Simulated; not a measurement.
# Si4Co2Ga4, PBE: a self-consistent calculation at fixed positions

Program: an electronic-structure code (development build), plane waves with its own PAW datasets. The cell is a known structure type with other elements put in, then strained and with its atoms displaced. It was generated, and needn't be a real material.

## Input

Lengths are in Å, energies in eV and positions fractional. Keys for the starting density, mixing and convergence are left out.

```yaml
crystal:
  lattice:
    - [-0.000793, 3.799644, 0.020198]
    - [4.836546, -1.900819, 0.017255]
    - [-0.406612, 1.857251, -8.119392]
  atoms:
    - { symbol: Si, position: [0.334901, 0.258493, 0.569778] }
    - { symbol: Si, position: [0.644585, 0.728215, 0.425885] }
    - { symbol: Co, position: [0.244036, 0.914377, 0.377453] }
    - { symbol: Co, position: [0.721637, 0.082026, 0.632539] }
    - { symbol: Si, position: [0.494011, 0.884688, 0.896487] }
    - { symbol: Si, position: [0.498078, 0.138014, 0.127642] }
    - { symbol: Ga, position: [0.198151, 0.279245, 0.875736] }
    - { symbol: Ga, position: [0.823056, 0.714687, 0.104459] }
    - { symbol: Ga, position: [0.957785, 0.639909, 0.672848] }
    - { symbol: Ga, position: [0.027747, 0.334301, 0.320468] }
kpoints:
  mp_grid: { grid: [5, 4, 3], shift: [0.5, 0.0, 0.5] }
magnetization:
  spin_polarized: false
scf:
  occupations: { method: fermi_dirac }
  lower_state_search: "off"
hamiltonian:
  pseudopotentials: { kind: paw }
  xc: pbe
basis:
  ecutwfc: 420
```

## Result

- Free energy: -27926.5505 eV per cell, -2792.6551 eV per atom (its zero depends on the PAW datasets)
- Energy extrapolated to zero smearing: -27926.4662 eV per cell
- Valence electrons: 102
- k-points at the start of the run: 31
- Spin: not polarised

Electrons near each atom are the smooth valence density's integral over a sphere (radii in Å: Si 1.40, Co 1.39, Ga 1.40). The spheres may overlap, only waves up to 11 Å⁻¹ are summed, and the values aren't ionic charges.

| Atom | Electrons |
|---|---|
| Si 1 | 4.00 |
| Si 2 | 3.89 |
| Co 3 | 17.30 |
| Co 4 | 17.19 |
| Si 5 | 3.53 |
| Si 6 | 3.54 |
| Ga 7 | 11.97 |
| Ga 8 | 11.95 |
| Ga 9 | 11.98 |
| Ga 10 | 12.04 |

Long-wave Fourier components of the smooth valence density, as its integral over the cell times exp(-iG·r), in electrons:

| h k l | d, Å | Re | Im |
|---|---|---|---|
| 0 0 1 | 8.127 | -16.2 | 1.16 |
| 0 1 0 | 4.829 | 11.9 | -1.09 |
| 0 1 -1 | 4.256 | -21.2 | 0.77 |
| 0 0 2 | 4.063 | -7.67 | -0.13 |
| 0 1 1 | 4.053 | -4.24 | 0.04 |
| 1 0 0 | 3.476 | 19.8 | -0.05 |
| 1 -1 1 | 3.464 | 14.1 | -0.87 |
| 1 -1 0 | 3.449 | -5.94 | -2.74 |
| 1 0 1 | 3.432 | -12.4 | -1.94 |
| 0 1 -2 | 3.198 | -8.14 | 2.84 |
| 0 1 2 | 3.027 | 18.4 | 5.58 |
| 1 0 -1 | 3.002 | 7.75 | 3.19 |
| 1 -1 2 | 2.976 | 2.76 | 0.45 |
| 1 -1 -1 | 2.947 | 28.1 | 1.17 |

This state isn't known to be the ground state.
